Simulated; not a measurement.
# O8Li2K4Mn2, a composed functional: a self-consistent calculation at fixed positions

Program: an electronic-structure code (development build), plane waves with its own PAW datasets. The cell is a known structure type with other elements put in, at an estimated volume. It was generated, and needn't be a real material.

## Input

Lengths are in Å, energies in eV and positions fractional. Keys for the starting density, mixing and convergence are left out.

```yaml
crystal:
  lattice:
    - [4.12696401, 3.82481069, 0.0]
    - [4.12696401, -3.82481069, 0.0]
    - [0.02983969, 0.0, -7.43430245]
  atoms:
    - { symbol: O, position: [0.0924, 0.0924, 0.8402] }
    - { symbol: O, position: [0.9076, 0.9076, 0.1598] }
    - { symbol: O, position: [0.2781, 0.2781, 0.5289] }
    - { symbol: O, position: [0.7219, 0.7219, 0.4711] }
    - { symbol: O, position: [0.2066, 0.564, 0.8283] }
    - { symbol: O, position: [0.436, 0.7934, 0.1717] }
    - { symbol: O, position: [0.7934, 0.436, 0.1717] }
    - { symbol: O, position: [0.564, 0.2066, 0.8283] }
    - { symbol: Li, position: [0.1751, 0.8249, 0.0] }
    - { symbol: Li, position: [0.8249, 0.1751, 0.0] }
    - { symbol: K, position: [0.2178, 0.7822, 0.5] }
    - { symbol: K, position: [0.7822, 0.2178, 0.5] }
    - { symbol: Mn, position: [0.7146, 0.7146, 0.2443] }
    - { symbol: Mn, position: [0.2854, 0.2854, 0.7557] }
    - { symbol: K, position: [0.2966, 0.2966, 0.1782] }
    - { symbol: K, position: [0.7034, 0.7034, 0.8218] }
kpoints:
  mp_grid: { grid: [3, 3, 3], shift: [0.5, 0.5, 0.5] }
magnetization:
  spin_polarized: false
scf:
  occupations: { method: fermi_dirac, width: 0.0925 }
  lower_state_search: "off"
hamiltonian:
  pseudopotentials: { kind: paw }
  xc: { exchange: { slater: 0.66, rpw86: 0.34 }, correlation: pbe }
basis:
  ecutwfc: 420
```

## Result

- Free energy: -18574.3123 eV per cell, -1160.8945 eV per atom (its zero depends on the PAW datasets)
- Energy extrapolated to zero smearing: -18574.0933 eV per cell
- Valence electrons: 120
- k-points at the start of the run: 10
- Spin: not polarised

Electrons near each atom are the smooth valence density's integral over a sphere (radii in Å: O 0.95, Li 1.40, K 1.40, Mn 1.40). The spheres may overlap, only waves up to 11 Å⁻¹ are summed, and the values aren't ionic charges.

| Atom | Electrons |
|---|---|
| O 1 | 5.65 |
| O 2 | 5.65 |
| O 3 | 5.63 |
| O 4 | 5.63 |
| O 5 | 5.65 |
| O 6 | 5.65 |
| O 7 | 5.65 |
| O 8 | 5.65 |
| Li 9 | 3.72 |
| Li 10 | 3.72 |
| K 11 | 7.87 |
| K 12 | 7.87 |
| Mn 13 | 17.35 |
| Mn 14 | 17.35 |
| K 15 | 7.86 |
| K 16 | 7.86 |

Long-wave Fourier components of the smooth valence density, as its integral over the cell times exp(-iG·r), in electrons:

| h k l | d, Å | Re | Im |
|---|---|---|---|
| 0 0 1 | 7.434 | 3.14 | 0.00 |
| 0 1 0 | 5.611 | -4.72 | 0.00 |
| 1 0 0 | 5.611 | -4.72 | 0.00 |
| 0 1 1 | 4.484 | 25.6 | 0.00 |
| 1 0 1 | 4.484 | 25.6 | 0.00 |
| 0 1 -1 | 4.473 | -23.8 | 0.00 |
| 1 0 -1 | 4.473 | -23.8 | 0.00 |
| 1 1 0 | 4.127 | -17.8 | 0.00 |
| 1 -1 0 | 3.825 | 29.1 | 0.00 |
| 0 0 2 | 3.717 | -19.9 | 0.00 |
| 1 1 1 | 3.614 | -14.2 | 0.00 |
| 1 1 -1 | 3.602 | 14.2 | 0.00 |
| 1 -1 1 | 3.401 | 3.60 | 0.00 |
| 1 -1 -1 | 3.401 | 3.60 | 0.00 |

This state isn't known to be the ground state.
